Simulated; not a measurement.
# S2ZnCo2, r2SCAN: a self-consistent calculation at fixed positions

Program: an electronic-structure code (development build), plane waves with its own PAW datasets. The cell is a crystal's, with a point defect. It was generated, and needn't be a real material.

## Input

Lengths are in Å, energies in eV and positions fractional. Keys for the starting density, mixing and convergence are left out.

```yaml
crystal:
  lattice:
    - [-0.022672, 3.593091, -0.016543]
    - [3.568369, -0.022672, 0.008436]
    - [1.758241, 1.813855, -6.260752]
  atoms:
    - { symbol: S, position: [0.354887, 0.328751, 0.3086] }
    - { symbol: Zn, position: [0.639072, 0.671115, 0.693407] }
    - { symbol: S, position: [0.99071, 0.993643, 0.983232] }
    - { symbol: Co, position: [0.757862, 0.237702, 0.497092] }
    - { symbol: Co, position: [0.258258, 0.715554, 0.508995] }
kpoints:
  mp_grid: { grid: [5, 5, 3], shift: [0.5, 0.0, 0.0] }
magnetization:
  spin_polarized: true
  magnetic_field: 124.31
scf:
  occupations: { method: fermi_dirac }
hamiltonian:
  pseudopotentials: { kind: paw }
  xc: r2scan
basis:
  ecutwfc: 500
```

## Result

- Free energy: -15397.2537 eV per cell, -3079.4507 eV per atom (its zero depends on the PAW datasets)
- Energy extrapolated to zero smearing: -15397.1894 eV per cell
- Valence electrons: 58
- k-points at the start of the run: 38
- Spin: collinear
- Total spin moment of the cell: about 1.3 μB

Electrons near each atom are the smooth valence density's integral over a sphere (radii in Å: S 1.32, Zn 1.40, Co 1.39). The spheres may overlap, only waves up to 11 Å⁻¹ are summed, and the values aren't ionic charges. The spin moments are the program's own, from other spheres that don't overlap.

| Atom | Electrons | Spin moment, μB |
|---|---|---|
| S 1 | 5.67 | -0.01 |
| Zn 2 | 12.05 | 0.01 |
| S 3 | 4.91 | 0.69 |
| Co 4 | 17.44 | -0.55 |
| Co 5 | 17.38 | 1.11 |

Long-wave Fourier components of the smooth valence density, as its integral over the cell times exp(-iG·r), in electrons:

| h k l | d, Å | Re | Im |
|---|---|---|---|
| 0 0 1 | 6.256 | -32.0 | 6.71 |
| 1 0 1 | 3.462 | -1.89 | -4.76 |
| 1 0 0 | 3.445 | -4.56 | 4.67 |
| 0 1 0 | 3.436 | -4.43 | 5.03 |
| 0 1 1 | 3.427 | -3.96 | -3.83 |
| 0 0 2 | 3.128 | 19.9 | -4.24 |
| 1 0 2 | 2.735 | 10.2 | -0.03 |
| 0 1 -1 | 2.718 | 14.6 | 1.01 |
| 1 0 -1 | 2.710 | 10.8 | 1.85 |
| 0 1 2 | 2.705 | 11.6 | -1.50 |
| 1 -1 0 | 2.548 | -11.4 | 5.77 |
| 1 1 1 | 2.516 | -11.7 | -1.50 |
| 1 -1 1 | 2.368 | 18.0 | 0.34 |
| 1 -1 -1 | 2.352 | 21.3 | -9.69 |

This state isn't known to be the ground state.
